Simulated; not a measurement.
# O2, revPBE: a self-consistent calculation at fixed positions

Program: an electronic-structure code (development build), plane waves with its own PAW datasets. The cell matches entry 9017506 of the Crystallography Open Database, at 0.984 times its volume per atom.

## Input

Lengths are in Å, energies in eV and positions fractional. Keys for the starting density, mixing and convergence are left out.

```yaml
crystal:
  lattice:
    - [2.810602, 0.0, 0.0]
    - [-1.405301, 2.434055, 0.0]
    - [0.0, -1.6227, 3.368218]
  atoms:
    - { symbol: O, position: [0.05788, 0.11576, 0.17364] }
    - { symbol: O, position: [0.94212, 0.88424, 0.82636] }
kpoints:
  mp_grid: { grid: [7, 8, 5], shift: [0.5, 0.5, 0.0] }
magnetization:
  spin_polarized: false
scf:
  occupations: { method: fermi_dirac }
  lower_state_search: "off"
hamiltonian:
  pseudopotentials: { kind: paw }
  xc: revpbe
basis:
  ecutwfc: 420
```

## Result

- Free energy: -1132.0752 eV per cell, -566.0376 eV per atom (its zero depends on the PAW datasets)
- Energy extrapolated to zero smearing: -1132.0442 eV per cell
- Valence electrons: 12
- k-points at the start of the run: 140
- Spin: not polarised

Electrons near each atom are the smooth valence density's integral over a sphere (radii in Å: O 0.95). The spheres may overlap, only waves up to 11 Å⁻¹ are summed, and the values aren't ionic charges.

| Atom | Electrons |
|---|---|
| O 1 | 6.04 |
| O 2 | 6.04 |

Long-wave Fourier components of the smooth valence density, as its integral over the cell times exp(-iG·r), in electrons:

| h k l | d, Å | Re | Im |
|---|---|---|---|
| 0 0 1 | 3.368 | 3.98 | 0.00 |
| 1 0 0 | 2.366 | 6.49 | 0.00 |
| 1 -1 0 | 2.366 | 6.49 | 0.00 |
| 0 1 -1 | 2.366 | 6.49 | 0.00 |
| 1 0 -1 | 2.193 | 4.77 | 0.00 |
| 1 -1 1 | 2.193 | 4.77 | 0.00 |
| 0 1 0 | 2.193 | 4.77 | 0.00 |
| 0 1 -2 | 1.753 | 0.45 | 0.00 |
| 1 0 1 | 1.753 | 0.45 | 0.00 |
| 1 -1 -1 | 1.753 | 0.45 | 0.00 |
| 0 0 2 | 1.684 | -2.88 | 0.00 |
| 0 1 1 | 1.555 | -1.08 | 0.00 |
| 1 0 -2 | 1.555 | -1.08 | 0.00 |
| 1 -1 2 | 1.555 | -1.08 | 0.00 |

This state isn't known to be the ground state.
